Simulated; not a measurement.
# YGe2Rh2, r2SCAN: a self-consistent calculation at fixed positions

Program: an electronic-structure code (development build), plane waves with its own PAW datasets. The cell is strained, with displaced atoms. It was generated, and needn't be a real material.

## Input

Lengths are in Å, energies in eV and positions fractional. Keys for the starting density, mixing and convergence are left out.

```yaml
crystal:
  lattice:
    - [-0.004269, 4.024088, 0.002362]
    - [4.027936, -0.004269, 0.002444]
    - [2.008793, 2.006971, -5.007236]
  atoms:
    - { symbol: "Y", position: [0.02227, 0.995708, 0.008802] }
    - { symbol: Ge, position: [0.378649, 0.368312, 0.236969] }
    - { symbol: Ge, position: [0.60385, 0.634479, 0.757461] }
    - { symbol: Rh, position: [0.757755, 0.242073, 0.4959] }
    - { symbol: Rh, position: [0.254705, 0.788238, 0.483356] }
kpoints:
  mp_grid: { grid: [5, 5, 4], shift: [0.5, 0.5, 0.0] }
magnetization:
  spin_polarized: false
scf:
  occupations: { method: fermi_dirac, width: 0.0681 }
  lower_state_search: "off"
hamiltonian:
  pseudopotentials: { kind: paw }
  xc: r2scan
basis:
  ecutwfc: 500
```

## Result

- Free energy: -25300.2346 eV per cell, -5060.0469 eV per atom (its zero depends on the PAW datasets)
- Energy extrapolated to zero smearing: -25300.2177 eV per cell
- Valence electrons: 73
- k-points at the start of the run: 51
- Spin: not polarised

Electrons near each atom are the smooth valence density's integral over a sphere (radii in Å: Y 1.40, Ge 1.40, Rh 1.40). The spheres may overlap, only waves up to 11 Å⁻¹ are summed, and the values aren't ionic charges.

| Atom | Electrons |
|---|---|
| Y 1 | 8.88 |
| Ge 2 | 13.76 |
| Ge 3 | 13.58 |
| Rh 4 | 16.67 |
| Rh 5 | 16.72 |

Long-wave Fourier components of the smooth valence density, as its integral over the cell times exp(-iG·r), in electrons:

| h k l | d, Å | Re | Im |
|---|---|---|---|
| 0 0 1 | 5.010 | -18.9 | -2.29 |
| 0 1 0 | 3.739 | -4.35 | -0.04 |
| 1 0 0 | 3.736 | -9.74 | -1.84 |
| 0 1 1 | 3.736 | -13.1 | -0.25 |
| 1 0 1 | 3.733 | -9.90 | -2.41 |
| 1 -1 0 | 2.850 | 3.12 | -0.77 |
| 1 1 1 | 2.844 | 3.14 | 1.81 |
| 0 1 -1 | 2.572 | 13.2 | 0.59 |
| 1 0 -1 | 2.571 | 15.4 | -0.03 |
| 0 1 2 | 2.569 | 15.5 | -0.05 |
| 1 0 2 | 2.568 | 17.5 | 0.13 |
| 0 0 2 | 2.505 | 4.54 | 1.28 |
| 1 -1 1 | 2.477 | 20.1 | 1.14 |
| 1 -1 -1 | 2.477 | 25.0 | -0.45 |

This state isn't known to be the ground state.
